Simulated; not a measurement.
# Hg3Sr2, r2SCAN: a self-consistent calculation at fixed positions

Program: an electronic-structure code (development build), plane waves with its own PAW datasets. The cell is a crystal's, with a point defect. It was generated, and needn't be a real material.

## Input

Lengths are in Å, energies in eV and positions fractional. Keys for the starting density, mixing and convergence are left out.

```yaml
crystal:
  lattice:
    - [4.979564, 0.00118, 0.002538]
    - [-2.48876, 4.315618, -0.000572]
    - [0.003985, 0.001263, 7.823081]
  atoms:
    - { symbol: Hg, position: [0.335096, 0.707145, 0.220101] }
    - { symbol: Hg, position: [0.670043, 0.267493, 0.260794] }
    - { symbol: Hg, position: [0.646865, 0.266655, 0.748417] }
    - { symbol: Sr, position: [0.839537, 0.904412, 0.943063] }
    - { symbol: Sr, position: [0.952865, 0.97683, 0.489455] }
kpoints:
  mp_grid: { grid: [4, 4, 3], shift: [0.0, 0.0, 0.0] }
magnetization:
  spin_polarized: false
scf:
  occupations: { method: fermi_dirac }
  lower_state_search: "off"
hamiltonian:
  pseudopotentials: { kind: paw }
  xc: r2scan
basis:
  ecutwfc: 500
```

## Result

- Free energy: -48594.6059 eV per cell, -9718.9212 eV per atom (its zero depends on the PAW datasets)
- Energy extrapolated to zero smearing: -48594.5477 eV per cell
- Valence electrons: 80
- k-points at the start of the run: 26
- Spin: not polarised

Electrons near each atom are the smooth valence density's integral over a sphere (radii in Å: Hg 1.40, Sr 1.40). The spheres may overlap, only waves up to 11 Å⁻¹ are summed, and the values aren't ionic charges.

| Atom | Electrons |
|---|---|
| Hg 1 | 18.74 |
| Hg 2 | 18.75 |
| Hg 3 | 18.63 |
| Sr 4 | 8.04 |
| Sr 5 | 8.00 |

Long-wave Fourier components of the smooth valence density, as its integral over the cell times exp(-iG·r), in electrons:

| h k l | d, Å | Re | Im |
|---|---|---|---|
| 0 0 1 | 7.823 | 1.51 | -15.7 |
| 0 1 0 | 4.316 | 4.00 | -11.6 |
| 1 0 0 | 4.314 | -15.6 | 20.1 |
| 1 -1 0 | 4.312 | -23.2 | -4.89 |
| 0 0 2 | 3.912 | -33.4 | 0.94 |
| 0 1 1 | 3.780 | 11.0 | 11.2 |
| 1 0 1 | 3.780 | -16.3 | 5.78 |
| 0 1 -1 | 3.779 | -14.7 | 0.85 |
| 1 -1 1 | 3.778 | 9.53 | 16.6 |
| 1 0 -1 | 3.776 | 9.35 | -6.71 |
| 1 -1 -1 | 3.776 | -12.9 | -8.73 |
| 1 0 2 | 2.899 | 17.1 | -2.64 |
| 0 1 2 | 2.899 | 16.7 | 19.6 |
| 1 -1 2 | 2.898 | 36.7 | 14.1 |

This state isn't known to be the ground state.
